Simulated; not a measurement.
# TiCs2Cl6Br, PBE: a self-consistent calculation at fixed positions

Program: an electronic-structure code (development build), plane waves with its own PAW datasets. The cell is a crystal's, with a point defect. It was generated, and needn't be a real material.

## Input

Lengths are in Å, energies in eV and positions fractional. Keys for the starting density, mixing and convergence are left out.

```yaml
crystal:
  lattice:
    - [0.038028, 5.181778, 5.277333]
    - [5.211041, -0.046359, 5.361721]
    - [5.277367, 5.332491, -0.112684]
  atoms:
    - { symbol: Ti, position: [0.014805, 0.982491, 0.001805] }
    - { symbol: Cs, position: [0.24282, 0.248937, 0.275261] }
    - { symbol: Cs, position: [0.773491, 0.716323, 0.733898] }
    - { symbol: Cl, position: [0.747588, 0.23284, 0.244328] }
    - { symbol: Cl, position: [0.21561, 0.765241, 0.231341] }
    - { symbol: Cl, position: [0.24429, 0.729631, 0.76932] }
    - { symbol: Cl, position: [0.750551, 0.228945, 0.771996] }
    - { symbol: Cl, position: [0.249519, 0.246947, 0.776607] }
    - { symbol: Cl, position: [0.732318, 0.786023, 0.233542] }
    - { symbol: Br, position: [0.350696, 0.501691, 0.490907] }
kpoints:
  mp_grid: { grid: [3, 3, 3], shift: [0.5, 0.5, 0.0] }
magnetization:
  spin_polarized: false
scf:
  occupations: { method: fermi_dirac }
  lower_state_search: "off"
hamiltonian:
  pseudopotentials: { kind: paw }
  xc: pbe
basis:
  ecutwfc: 420
```

## Result

- Free energy: -23112.9378 eV per cell, -2311.2938 eV per atom (its zero depends on the PAW datasets)
- Energy extrapolated to zero smearing: -23112.8351 eV per cell
- Valence electrons: 79
- k-points at the start of the run: 14
- Spin: not polarised

Electrons near each atom are the smooth valence density's integral over a sphere (radii in Å: Ti 1.40, Cs 1.40, Cl 1.28, Br 1.40). The spheres may overlap, only waves up to 11 Å⁻¹ are summed, and the values aren't ionic charges.

| Atom | Electrons |
|---|---|
| Ti 1 | 10.61 |
| Cs 2 | 6.68 |
| Cs 3 | 6.68 |
| Cl 4 | 6.19 |
| Cl 5 | 6.39 |
| Cl 6 | 6.19 |
| Cl 7 | 6.17 |
| Cl 8 | 6.30 |
| Cl 9 | 6.17 |
| Br 10 | 6.32 |

Long-wave Fourier components of the smooth valence density, as its integral over the cell times exp(-iG·r), in electrons:

| h k l | d, Å | Re | Im |
|---|---|---|---|
| 0 0 1 | 6.237 | 7.01 | -0.51 |
| 0 1 0 | 6.133 | 5.92 | 0.84 |
| 1 1 1 | 6.066 | 10.2 | -3.94 |
| 1 0 0 | 6.006 | 8.87 | -5.02 |
| 1 1 0 | 5.373 | 12.0 | 7.24 |
| 1 0 1 | 5.277 | 12.0 | 3.33 |
| 0 1 1 | 5.224 | 14.2 | -2.04 |
| 0 1 -1 | 3.836 | 12.5 | 3.86 |
| 1 0 -1 | 3.755 | 10.0 | 1.76 |
| 1 1 2 | 3.750 | 9.55 | 0.88 |
| 1 2 1 | 3.737 | 9.76 | 6.15 |
| 2 1 1 | 3.697 | 6.76 | 1.97 |
| 1 -1 0 | 3.676 | 9.34 | 1.57 |
| 1 1 -1 | 3.270 | 6.54 | -2.00 |

This state isn't known to be the ground state.
